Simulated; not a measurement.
# Gd2O3Fe, PBE +U: a self-consistent calculation at fixed positions

Program: an electronic-structure code (development build), plane waves with its own PAW datasets. The cell is a known structure type with other elements put in, at an estimated volume. It was generated, and needn't be a real material.

## Input

Lengths are in Å, energies in eV and positions fractional. Keys for the starting density, mixing and convergence are left out.

```yaml
crystal:
  lattice:
    - [2.437756, 2.497587, 0.0]
    - [2.437756, -2.497587, 0.0]
    - [1.542768, 0.0, -10.90832]
  atoms:
    - { symbol: Gd, position: [0.433, 0.433, 0.728], spin: 7.0 }
    - { symbol: Gd, position: [0.567, 0.567, 0.272], spin: -7.0 }
    - { symbol: O, position: [0.0, 0.0, 0.657] }
    - { symbol: O, position: [0.0, 0.0, 0.343] }
    - { symbol: Fe, position: [0.0, 0.0, 0.5], spin: 4.0 }
    - { symbol: O, position: [0.5, 0.5, 0.5] }
kpoints:
  mp_grid: { grid: [5, 5, 2], shift: [0.0, 0.0, 0.5] }
magnetization:
  spin_polarized: true
scf:
  occupations: { method: methfessel_paxton, width: 0.0355 }
hamiltonian:
  pseudopotentials: { kind: paw }
  xc: pbe
  hubbard:
    sites:
      - { species: Fe, l: d, u_eff: 6.79 }
      - { species: Gd, l: f, u_eff: 6.83 }
    projectors: all-electron-ortho-atomic
basis:
  ecutwfc: 420
```

## Result

- Free energy: -24846.7235 eV per cell, -4141.1206 eV per atom (its zero depends on the PAW datasets)
- Energy extrapolated to zero smearing: -24846.7236 eV per cell
- Valence electrons: 70
- k-points at the start of the run: 15
- Spin: collinear
- Total spin moment of the cell: about 3.9 μB

Electrons near each atom are the smooth valence density's integral over a sphere (radii in Å: Gd 1.40, O 0.95, Fe 1.40). The spheres may overlap, only waves up to 11 Å⁻¹ are summed, and the values aren't ionic charges. The spin moments are the program's own, from other spheres that don't overlap.

| Atom | Electrons | Spin moment, μB |
|---|---|---|
| Gd 1 | 15.61 | 7.05 |
| Gd 2 | 15.59 | -7.03 |
| O 3 | 5.75 | -0.01 |
| O 4 | 5.75 | 0.02 |
| Fe 5 | 16.39 | 3.02 |
| O 6 | 5.57 | 0.14 |

Long-wave Fourier components of the smooth valence density, as its integral over the cell times exp(-iG·r), in electrons:

| h k l | d, Å | Re | Im |
|---|---|---|---|
| 0 0 1 | 10.908 | -32.6 | -0.01 |
| 0 0 2 | 5.454 | -12.6 | -0.03 |
| 0 0 3 | 3.636 | 2.17 | -0.04 |
| 0 1 0 | 3.471 | -4.04 | -0.01 |
| 1 0 0 | 3.471 | -4.04 | -0.01 |
| 0 1 1 | 3.409 | -0.34 | -0.01 |
| 1 0 1 | 3.409 | -0.34 | -0.01 |
| 0 1 -1 | 3.216 | -18.2 | 0.01 |
| 1 0 -1 | 3.216 | -18.2 | 0.01 |
| 0 1 2 | 3.072 | 19.3 | 0.00 |
| 1 0 2 | 3.072 | 19.3 | 0.00 |
| 0 1 -2 | 2.803 | 22.6 | 0.00 |
| 1 0 -2 | 2.803 | 22.6 | 0.00 |
| 0 0 4 | 2.727 | 25.6 | 0.01 |

This state isn't known to be the ground state.
